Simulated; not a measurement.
# Mo6NaSe8, r2SCAN: a self-consistent calculation at fixed positions

Program: an electronic-structure code (development build), plane waves with its own PAW datasets. The cell is disordered. It was generated, and needn't be a real material.

## Input

Lengths are in Å, energies in eV and positions fractional. Keys for the starting density, mixing and convergence are left out.

```yaml
crystal:
  lattice:
    - [6.847971, -0.992519, -0.196286]
    - [0.000247, 6.895988, 1.48121]
    - [-1.172769, -0.577347, 7.00935]
  atoms:
    - { symbol: Mo, position: [0.62767, 0.857193, 0.613054] }
    - { symbol: Mo, position: [0.453536, 0.068063, 0.949077] }
    - { symbol: Mo, position: [0.052071, 0.732674, 0.581106] }
    - { symbol: Mo, position: [0.789854, 0.361825, 0.834163] }
    - { symbol: Mo, position: [0.001473, 0.308817, 0.511392] }
    - { symbol: Mo, position: [0.007416, 0.012224, 0.867252] }
    - { symbol: Na, position: [0.826359, 0.989503, 0.246882] }
    - { symbol: Se, position: [0.322262, 0.88376, 0.289995] }
    - { symbol: Se, position: [0.195406, 0.232495, 0.189439] }
    - { symbol: Se, position: [0.124471, 0.635572, 0.060618] }
    - { symbol: Se, position: [0.493701, 0.600123, 0.21742] }
    - { symbol: Se, position: [0.751317, 0.69229, 0.99125] }
    - { symbol: Se, position: [0.393483, 0.498414, 0.549697] }
    - { symbol: Se, position: [0.338751, 0.444578, 0.903344] }
    - { symbol: Se, position: [0.344957, 0.123184, 0.545641] }
kpoints:
  mp_grid: { grid: [3, 3, 3], shift: [0.0, 0.5, 0.5] }
magnetization:
  spin_polarized: false
scf:
  occupations: { method: fermi_dirac }
  lower_state_search: "off"
hamiltonian:
  pseudopotentials: { kind: paw }
  xc: r2scan
basis:
  ecutwfc: 500
```

## Result

- Free energy: -75099.4187 eV per cell, -5006.6279 eV per atom (its zero depends on the PAW datasets)
- Energy extrapolated to zero smearing: -75099.1256 eV per cell
- Valence electrons: 221
- k-points at the start of the run: 14
- Spin: not polarised

Electrons near each atom are the smooth valence density's integral over a sphere (radii in Å: Mo 1.40, Na 1.40, Se 1.40). The spheres may overlap, only waves up to 11 Å⁻¹ are summed, and the values aren't ionic charges.

| Atom | Electrons |
|---|---|
| Mo 1 | 12.15 |
| Mo 2 | 12.23 |
| Mo 3 | 12.10 |
| Mo 4 | 12.12 |
| Mo 5 | 12.18 |
| Mo 6 | 12.21 |
| Na 7 | 8.37 |
| Se 8 | 15.11 |
| Se 9 | 15.05 |
| Se 10 | 15.03 |
| Se 11 | 15.10 |
| Se 12 | 15.07 |
| Se 13 | 15.08 |
| Se 14 | 15.02 |
| Se 15 | 15.07 |

Long-wave Fourier components of the smooth valence density, as its integral over the cell times exp(-iG·r), in electrons:

| h k l | d, Å | Re | Im |
|---|---|---|---|
| 0 0 1 | 6.977 | 11.0 | 0.57 |
| 0 1 0 | 6.940 | -6.45 | 8.59 |
| 1 0 0 | 6.756 | -10.3 | -36.7 |
| 1 0 -1 | 5.306 | 26.7 | 5.22 |
| 0 1 1 | 5.198 | 1.35 | 2.01 |
| 1 -1 0 | 5.179 | 24.4 | 10.2 |
| 0 1 -1 | 4.683 | -23.0 | 12.1 |
| 1 -1 -1 | 4.633 | -4.30 | -4.86 |
| 1 1 0 | 4.561 | -11.7 | -0.51 |
| 1 0 1 | 4.500 | -14.0 | 17.1 |
| 1 1 -1 | 3.894 | 16.7 | 12.3 |
| 1 -1 1 | 3.805 | 18.3 | -9.84 |
| 1 1 1 | 3.746 | -16.5 | 7.03 |
| 0 0 2 | 3.489 | 23.5 | -12.4 |

This state isn't known to be the ground state.
